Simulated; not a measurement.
# O8H4P2Cs2, PBE: a self-consistent calculation at fixed positions

Program: an electronic-structure code (development build), plane waves with its own PAW datasets. The cell is strained, with displaced atoms. It was generated, and needn't be a real material.

## Input

Lengths are in Å, energies in eV and positions fractional. Keys for the starting density, mixing and convergence are left out.

```yaml
crystal:
  lattice:
    - [8.13697, 0.051447, 0.158276]
    - [0.041505, 6.692494, -0.083186]
    - [-1.435449, -0.070244, 4.557226]
  atoms:
    - { symbol: O, position: [0.327771, 0.754083, 0.842461] }
    - { symbol: O, position: [0.681459, 0.246047, 0.159604] }
    - { symbol: H, position: [0.348631, 0.750178, 0.204777] }
    - { symbol: H, position: [0.653879, 0.25689, 0.799945] }
    - { symbol: P, position: [0.240748, 0.751795, 0.52485] }
    - { symbol: P, position: [0.755844, 0.251811, 0.46733] }
    - { symbol: O, position: [0.387595, 0.755814, 0.398012] }
    - { symbol: O, position: [0.603566, 0.246018, 0.609365] }
    - { symbol: H, position: [0.000257, 0.504771, 0.50472] }
    - { symbol: H, position: [0.002382, 0.002574, 0.497427] }
    - { symbol: O, position: [0.12106, 0.54355, 0.410079] }
    - { symbol: O, position: [0.871203, 0.047187, 0.586728] }
    - { symbol: O, position: [0.872307, 0.444766, 0.593289] }
    - { symbol: O, position: [0.123957, 0.940169, 0.424605] }
    - { symbol: Cs, position: [0.263014, 0.254569, 0.041437] }
    - { symbol: Cs, position: [0.733734, 0.751405, 0.980006] }
kpoints:
  mp_grid: { grid: [3, 3, 4], shift: [0.5, 0.5, 0.5] }
magnetization:
  spin_polarized: false
scf:
  occupations: { method: cold, width: 0.1585 }
  lower_state_search: "off"
hamiltonian:
  pseudopotentials: { kind: paw }
  xc: pbe
basis:
  ecutwfc: 420
```

## Result

- Free energy: -17463.2078 eV per cell, -1091.4505 eV per atom (its zero depends on the PAW datasets)
- Energy extrapolated to zero smearing: -17463.2078 eV per cell
- Valence electrons: 80
- k-points at the start of the run: 18
- Spin: not polarised

Electrons near each atom are the smooth valence density's integral over a sphere (radii in Å: O 0.95, H 0.66, P 1.39, Cs 1.40). The spheres may overlap, only waves up to 11 Å⁻¹ are summed, and the values aren't ionic charges.

| Atom | Electrons |
|---|---|
| O 1 | 5.93 |
| O 2 | 6.00 |
| H 3 | 1.30 |
| H 4 | 1.30 |
| P 5 | 9.52 |
| P 6 | 9.34 |
| O 7 | 6.19 |
| O 8 | 6.11 |
| H 9 | 0.71 |
| H 10 | 0.74 |
| O 11 | 5.78 |
| O 12 | 5.79 |
| O 13 | 5.83 |
| O 14 | 5.91 |
| Cs 15 | 6.68 |
| Cs 16 | 6.69 |

Long-wave Fourier components of the smooth valence density, as its integral over the cell times exp(-iG·r), in electrons:

| h k l | d, Å | Re | Im |
|---|---|---|---|
| 1 0 0 | 7.809 | 2.04 | 0.23 |
| 0 1 0 | 6.690 | 0.39 | 0.02 |
| 1 1 0 | 5.092 | 17.1 | 0.19 |
| 1 -1 0 | 5.069 | -18.2 | 0.27 |
| 0 0 1 | 4.583 | -17.1 | -0.19 |
| 1 0 -1 | 4.552 | -5.95 | 0.67 |
| 2 0 0 | 3.904 | -17.1 | 0.22 |
| 0 1 -1 | 3.828 | 0.01 | -0.42 |
| 1 1 -1 | 3.814 | -18.0 | -1.05 |
| 0 1 1 | 3.736 | -0.87 | 0.20 |
| 1 -1 -1 | 3.715 | 16.6 | 0.87 |
| 1 0 1 | 3.541 | -15.7 | 0.07 |
| 2 0 -1 | 3.498 | -0.04 | -0.87 |
| 2 1 0 | 3.379 | -10.6 | 0.46 |

This state isn't known to be the ground state.
